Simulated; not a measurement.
# LaBaCaHO6, r2SCAN: a self-consistent calculation at fixed positions

Program: an electronic-structure code (development build), plane waves with its own PAW datasets. The cell is a crystal's, with a point defect. It was generated, and needn't be a real material.

## Input

Lengths are in Å, energies in eV and positions fractional. Keys for the starting density, mixing and convergence are left out.

```yaml
crystal:
  lattice:
    - [-0.008865, 3.938066, 3.908833]
    - [3.98627, -0.052602, 3.952569]
    - [3.95263, 3.948162, -0.018961]
  atoms:
    - { symbol: La, position: [0.253077, 0.249013, 0.25155] }
    - { symbol: Ba, position: [0.754573, 0.751818, 0.746871] }
    - { symbol: Ca, position: [0.991247, 0.006334, 0.012503] }
    - { symbol: H, position: [0.499483, 0.497155, 0.511778] }
    - { symbol: O, position: [0.729303, 0.277638, 0.279263] }
    - { symbol: O, position: [0.286362, 0.709419, 0.274006] }
    - { symbol: O, position: [0.273136, 0.732927, 0.7282] }
    - { symbol: O, position: [0.726979, 0.275838, 0.727851] }
    - { symbol: O, position: [0.269875, 0.269465, 0.733986] }
    - { symbol: O, position: [0.721665, 0.714652, 0.27734] }
kpoints:
  mp_grid: { grid: [4, 4, 4], shift: [0.5, 0.0, 0.0] }
magnetization:
  spin_polarized: false
scf:
  occupations: { method: gaussian, width: 0.2723 }
  lower_state_search: "off"
hamiltonian:
  pseudopotentials: { kind: paw }
  xc: r2scan
basis:
  ecutwfc: 500
```

## Result

- Free energy: -17476.3664 eV per cell, -1747.6366 eV per atom (its zero depends on the PAW datasets)
- Energy extrapolated to zero smearing: -17476.1366 eV per cell
- Valence electrons: 68
- k-points at the start of the run: 32
- Spin: not polarised

Electrons near each atom are the smooth valence density's integral over a sphere (radii in Å: La 1.40, Ba 1.40, Ca 1.40, H 0.66, O 0.95). The spheres may overlap, only waves up to 11 Å⁻¹ are summed, and the values aren't ionic charges.

| Atom | Electrons |
|---|---|
| La 1 | 8.00 |
| Ba 2 | 7.44 |
| Ca 3 | 9.17 |
| H 4 | 0.35 |
| O 5 | 5.52 |
| O 6 | 5.50 |
| O 7 | 5.50 |
| O 8 | 5.51 |
| O 9 | 5.52 |
| O 10 | 5.49 |

Long-wave Fourier components of the smooth valence density, as its integral over the cell times exp(-iG·r), in electrons:

| h k l | d, Å | Re | Im |
|---|---|---|---|
| 0 1 0 | 4.624 | 1.39 | -1.06 |
| 0 0 1 | 4.572 | 1.92 | -0.97 |
| 1 0 0 | 4.556 | 1.79 | -0.15 |
| 1 1 1 | 4.543 | 1.79 | 0.17 |
| 0 1 1 | 3.974 | 7.19 | 0.24 |
| 1 0 1 | 3.969 | 7.37 | 0.06 |
| 1 1 0 | 3.940 | 7.41 | -0.71 |
| 1 -1 0 | 2.823 | 4.78 | 0.66 |
| 0 1 -1 | 2.818 | 4.77 | -0.99 |
| 1 2 1 | 2.806 | 4.65 | -0.26 |
| 1 1 2 | 2.793 | 4.37 | -0.13 |
| 1 0 -1 | 2.789 | 4.33 | -0.35 |
| 2 1 1 | 2.774 | 4.44 | -1.15 |
| 1 -1 1 | 2.411 | 6.01 | -0.68 |

This state isn't known to be the ground state.
